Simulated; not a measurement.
# PdO2Ag2, HSE06: a self-consistent calculation at fixed positions

Program: an electronic-structure code (development build), plane waves with its own PAW datasets. The cell matches entry 1509691 of the Crystallography Open Database, at 0.987 times its volume per atom.

## Input

Lengths are in Å, energies in eV and positions fractional. Keys for the starting density, mixing and convergence are left out.

```yaml
crystal:
  lattice:
    - [0.0, 2.995397, 0.0]
    - [4.536094, 0.0, 0.0]
    - [2.268047, 1.497699, -4.92805]
  atoms:
    - { symbol: Pd, position: [0.0, 0.0, 0.0], spin: 1.0 }
    - { symbol: O, position: [0.3627, 0.8627, 0.2746] }
    - { symbol: O, position: [0.6373, 0.1373, 0.7254] }
    - { symbol: Ag, position: [0.35758, 0.35758, 0.28484] }
    - { symbol: Ag, position: [0.64242, 0.64242, 0.71516] }
kpoints:
  mp_grid: { grid: [4, 3, 2], shift: [0, 0, 0] }
magnetization:
  spin_polarized: true
scf:
  occupations: { method: fermi_dirac, width: 0.0159 }
hamiltonian:
  pseudopotentials: { kind: paw }
  xc: hse06
basis:
  ecutwfc: 420
```

## Result

The hybrid ran on the mesh above. Its free energy and density were then corrected to a 6×5×4 mesh, by adding the change that a PBE run showed between the two meshes.

- Free energy: -23293.2845 eV per cell, -4658.6569 eV per atom (its zero depends on the PAW datasets)
- Valence electrons: 68
- k-points at the start of the run: 14
- Spin: collinear, with every site's spin moment under 0.01 μB

Electrons near each atom are the smooth valence density's integral over a sphere (radii in Å: Pd 1.40, O 0.95, Ag 1.40). The spheres may overlap, only waves up to 11 Å⁻¹ are summed, and the values aren't ionic charges.

| Atom | Electrons |
|---|---|
| Pd 1 | 17.69 |
| O 2 | 5.66 |
| O 3 | 5.66 |
| Ag 4 | 18.01 |
| Ag 5 | 18.01 |

Long-wave Fourier components of the smooth valence density, as its integral over the cell times exp(-iG·r), in electrons:

| h k l | d, Å | Re | Im |
|---|---|---|---|
| 0 0 1 | 4.928 | 6.42 | 0.00 |
| 0 1 0 | 4.121 | 1.75 | 0.00 |
| 0 1 1 | 4.121 | 1.75 | 0.00 |
| 1 0 0 | 2.866 | -9.72 | 0.00 |
| 1 0 1 | 2.866 | -9.72 | 0.00 |
| 0 1 2 | 2.661 | 24.1 | 0.00 |
| 0 1 -1 | 2.661 | 24.1 | 0.00 |
| 1 1 1 | 2.500 | 23.9 | 0.00 |
| 1 -1 0 | 2.500 | 23.9 | 0.00 |
| 0 0 2 | 2.464 | -17.0 | 0.00 |
| 0 2 1 | 2.268 | 35.4 | 0.00 |
| 1 1 0 | 2.229 | 5.55 | 0.00 |
| 1 1 2 | 2.229 | 5.55 | 0.00 |
| 1 -1 1 | 2.229 | 5.56 | 0.00 |

This state isn't known to be the ground state.
